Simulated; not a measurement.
# Cl4I4F, PBE: a self-consistent calculation at fixed positions

Program: an electronic-structure code (development build), plane waves with its own PAW datasets. The cell is a crystal's, with a point defect. It was generated, and needn't be a real material.

## Input

Lengths are in Å, energies in eV and positions fractional. Keys for the starting density, mixing and convergence are left out.

```yaml
crystal:
  lattice:
    - [-3.17308, 0.120678, 3.109068]
    - [3.236168, -5.967465, 2.930799]
    - [3.187633, 6.160286, 3.364977]
  atoms:
    - { symbol: Cl, position: [0.990136, 0.998869, 0.002309] }
    - { symbol: Cl, position: [0.050779, 0.503586, 0.509142] }
    - { symbol: Cl, position: [0.499902, 0.011498, 0.492763] }
    - { symbol: Cl, position: [0.517779, 0.488335, 0.027026] }
    - { symbol: I, position: [0.935514, 0.236443, 0.738968] }
    - { symbol: I, position: [0.001288, 0.780443, 0.274143] }
    - { symbol: I, position: [0.502636, 0.241934, 0.237466] }
    - { symbol: I, position: [0.525164, 0.781664, 0.781686] }
    - { symbol: F, position: [0.493918, 0.431056, 0.624663] }
kpoints:
  mp_grid: { grid: [4, 3, 3], shift: [0.0, 0.5, 0.0] }
magnetization:
  spin_polarized: false
scf:
  occupations: { method: gaussian, width: 0.013 }
  lower_state_search: "off"
hamiltonian:
  pseudopotentials: { kind: paw }
  xc: pbe
basis:
  ecutwfc: 420
```

## Result

- Free energy: -35172.0224 eV per cell, -3908.0025 eV per atom (its zero depends on the PAW datasets)
- Energy extrapolated to zero smearing: -35172.0217 eV per cell
- Valence electrons: 103
- k-points at the start of the run: 19
- Spin: not polarised

Electrons near each atom are the smooth valence density's integral over a sphere (radii in Å: Cl 1.28, I 1.40, F 0.96). The spheres may overlap, only waves up to 11 Å⁻¹ are summed, and the values aren't ionic charges.

| Atom | Electrons |
|---|---|
| Cl 1 | 6.04 |
| Cl 2 | 5.99 |
| Cl 3 | 6.02 |
| Cl 4 | 6.02 |
| I 5 | 14.83 |
| I 6 | 14.89 |
| I 7 | 14.84 |
| I 8 | 14.82 |
| F 9 | 6.58 |

Long-wave Fourier components of the smooth valence density, as its integral over the cell times exp(-iG·r), in electrons:

| h k l | d, Å | Re | Im |
|---|---|---|---|
| 0 0 1 | 7.375 | -4.04 | 3.58 |
| 0 1 0 | 7.065 | 1.72 | -4.00 |
| 0 1 -1 | 6.053 | 2.49 | 5.76 |
| 0 1 1 | 4.493 | 6.22 | -0.96 |
| 1 0 0 | 4.436 | -7.28 | 6.29 |
| 1 -1 0 | 3.845 | 2.87 | -2.38 |
| 1 0 1 | 3.829 | -7.44 | -1.28 |
| 1 0 -1 | 3.775 | 4.81 | 6.03 |
| 0 1 -2 | 3.744 | 8.31 | -7.89 |
| 0 0 2 | 3.688 | -27.8 | -3.09 |
| 1 -1 1 | 3.678 | -31.0 | 0.16 |
| 1 1 0 | 3.675 | 8.91 | 6.47 |
| 0 2 -1 | 3.621 | -0.92 | -3.73 |
| 0 2 0 | 3.533 | -23.1 | 9.95 |

This state isn't known to be the ground state.
